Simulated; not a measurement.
# Cl4S4Cd6, a composed functional: a self-consistent calculation at fixed positions

Program: an electronic-structure code (development build), plane waves with its own PAW datasets. The cell is a known structure type with other elements put in, then strained and with its atoms displaced. It was generated, and needn't be a real material.

## Input

Lengths are in Å, energies in eV and positions fractional. Keys for the starting density, mixing and convergence are left out.

```yaml
crystal:
  lattice:
    - [-4.404355, 4.417968, 4.421846]
    - [4.462733, -4.432003, 4.494259]
    - [4.40374, 4.431389, -4.435881]
  atoms:
    - { symbol: Cl, position: [0.038002, 0.022323, 0.033703] }
    - { symbol: Cl, position: [0.511596, 0.000324, 0.465884] }
    - { symbol: Cl, position: [0.445709, 0.484187, 0.95744] }
    - { symbol: Cl, position: [0.973241, 0.425249, 0.494382] }
    - { symbol: S, position: [0.547533, 0.565065, 0.551733] }
    - { symbol: S, position: [0.53572, 0.047724, 0.973093] }
    - { symbol: S, position: [0.973335, 0.473368, 0.988374] }
    - { symbol: S, position: [0.034331, 0.971279, 0.508224] }
    - { symbol: Cd, position: [0.269943, 0.572149, 0.300959] }
    - { symbol: Cd, position: [0.735868, 0.940297, 0.173012] }
    - { symbol: Cd, position: [0.316963, 0.239311, 0.509182] }
    - { symbol: Cd, position: [0.198895, 0.783274, 0.973642] }
    - { symbol: Cd, position: [0.532601, 0.313686, 0.234726] }
    - { symbol: Cd, position: [0.953212, 0.193402, 0.771637] }
kpoints:
  mp_grid: { grid: [3, 3, 3], shift: [0.0, 0.0, 0.5] }
magnetization:
  spin_polarized: false
scf:
  occupations: { method: fermi_dirac }
  lower_state_search: "off"
hamiltonian:
  pseudopotentials: { kind: paw }
  xc: { exchange: b88, correlation: lda }
basis:
  ecutwfc: 420
```

## Result

- Free energy: -58071.6680 eV per cell, -4147.9763 eV per atom (its zero depends on the PAW datasets)
- Energy extrapolated to zero smearing: -58071.6680 eV per cell
- Valence electrons: 172
- k-points at the start of the run: 14
- Spin: not polarised

Electrons near each atom are the smooth valence density's integral over a sphere (radii in Å: Cl 1.28, S 1.32, Cd 1.40). The spheres may overlap, only waves up to 11 Å⁻¹ are summed, and the values aren't ionic charges.

| Atom | Electrons |
|---|---|
| Cl 1 | 6.28 |
| Cl 2 | 6.25 |
| Cl 3 | 6.23 |
| Cl 4 | 6.22 |
| S 5 | 5.41 |
| S 6 | 5.39 |
| S 7 | 5.60 |
| S 8 | 5.29 |
| Cd 9 | 18.81 |
| Cd 10 | 18.67 |
| Cd 11 | 18.76 |
| Cd 12 | 18.61 |
| Cd 13 | 18.75 |
| Cd 14 | 18.87 |

Long-wave Fourier components of the smooth valence density, as its integral over the cell times exp(-iG·r), in electrons:

| h k l | d, Å | Re | Im |
|---|---|---|---|
| 0 1 0 | 6.328 | 5.39 | -22.9 |
| 0 1 -1 | 6.291 | 3.04 | 18.4 |
| 1 0 0 | 6.271 | -5.53 | -24.0 |
| 1 -1 0 | 6.264 | 3.85 | 18.3 |
| 0 0 1 | 6.263 | 6.44 | -27.0 |
| 1 0 -1 | 6.246 | 12.2 | -23.6 |
| 1 1 -1 | 4.458 | -20.2 | 2.46 |
| 1 -1 -1 | 4.433 | -18.3 | 2.97 |
| 1 -1 1 | 4.425 | -22.4 | 1.57 |
| 0 2 -1 | 3.652 | -14.9 | 34.3 |
| 1 1 0 | 3.644 | 19.8 | 29.4 |
| 1 -2 0 | 3.640 | 15.1 | 30.7 |
| 0 1 1 | 3.635 | 21.3 | 32.7 |
| 1 -2 1 | 3.630 | -14.9 | -34.9 |

This state isn't known to be the ground state.
